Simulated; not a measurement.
# Ru2O2I2, r2SCAN: a self-consistent calculation at fixed positions

Program: an electronic-structure code (development build), plane waves with its own PAW datasets. The cell is a known structure type with other elements put in, at an estimated volume. It was generated, and needn't be a real material.

## Input

Lengths are in Å, energies in eV and positions fractional. Keys for the starting density, mixing and convergence are left out.

```yaml
crystal:
  lattice:
    - [3.66028863, 0.0, 0.0]
    - [0.0, 3.66028863, 0.0]
    - [0.0, 0.0, 8.34290286]
  atoms:
    - { symbol: Ru, position: [0.0, 0.5, 0.132] }
    - { symbol: Ru, position: [0.5, 0.0, 0.868] }
    - { symbol: O, position: [0.0, 0.0, 0.0] }
    - { symbol: O, position: [0.5, 0.5, 0.0] }
    - { symbol: I, position: [0.0, 0.5, 0.667] }
    - { symbol: I, position: [0.5, 0.0, 0.333] }
kpoints:
  mp_grid: { grid: [5, 5, 2], shift: [0.0, 0.0, 0.5] }
magnetization:
  spin_polarized: false
scf:
  occupations: { method: fermi_dirac, width: 0.0669 }
  lower_state_search: "off"
hamiltonian:
  pseudopotentials: { kind: paw }
  xc: r2scan
basis:
  ecutwfc: 500
```

## Result

- Free energy: -27968.8866 eV per cell, -4661.4811 eV per atom (its zero depends on the PAW datasets)
- Energy extrapolated to zero smearing: -27968.8310 eV per cell
- Valence electrons: 78
- k-points at the start of the run: 6
- Spin: not polarised

Electrons near each atom are the smooth valence density's integral over a sphere (radii in Å: Ru 1.40, O 0.95, I 1.40). The spheres may overlap, only waves up to 11 Å⁻¹ are summed, and the values aren't ionic charges.

| Atom | Electrons |
|---|---|
| Ru 1 | 14.89 |
| Ru 2 | 14.89 |
| O 3 | 5.62 |
| O 4 | 5.62 |
| I 5 | 15.07 |
| I 6 | 15.07 |

Long-wave Fourier components of the smooth valence density, as its integral over the cell times exp(-iG·r), in electrons:

| h k l | d, Å | Re | Im |
|---|---|---|---|
| 0 0 1 | 8.343 | 15.9 | 0.00 |
| 0 0 2 | 4.171 | -4.62 | 0.00 |
| 0 1 1 | 3.352 | 0.00 | -3.68 |
| 0 1 -1 | 3.352 | 0.00 | 3.68 |
| 1 0 1 | 3.352 | 0.00 | 3.68 |
| 1 0 -1 | 3.352 | 0.00 | -3.68 |
| 0 0 3 | 2.781 | 13.0 | 0.00 |
| 0 1 2 | 2.751 | 0.00 | 33.6 |
| 0 1 -2 | 2.751 | 0.00 | -33.6 |
| 1 0 2 | 2.751 | 0.00 | -33.6 |
| 1 0 -2 | 2.751 | 0.00 | 33.6 |
| 1 1 0 | 2.588 | -26.3 | 0.00 |
| 1 -1 0 | 2.588 | -26.3 | 0.00 |
| 1 1 1 | 2.472 | 5.27 | 0.00 |

This state isn't known to be the ground state.
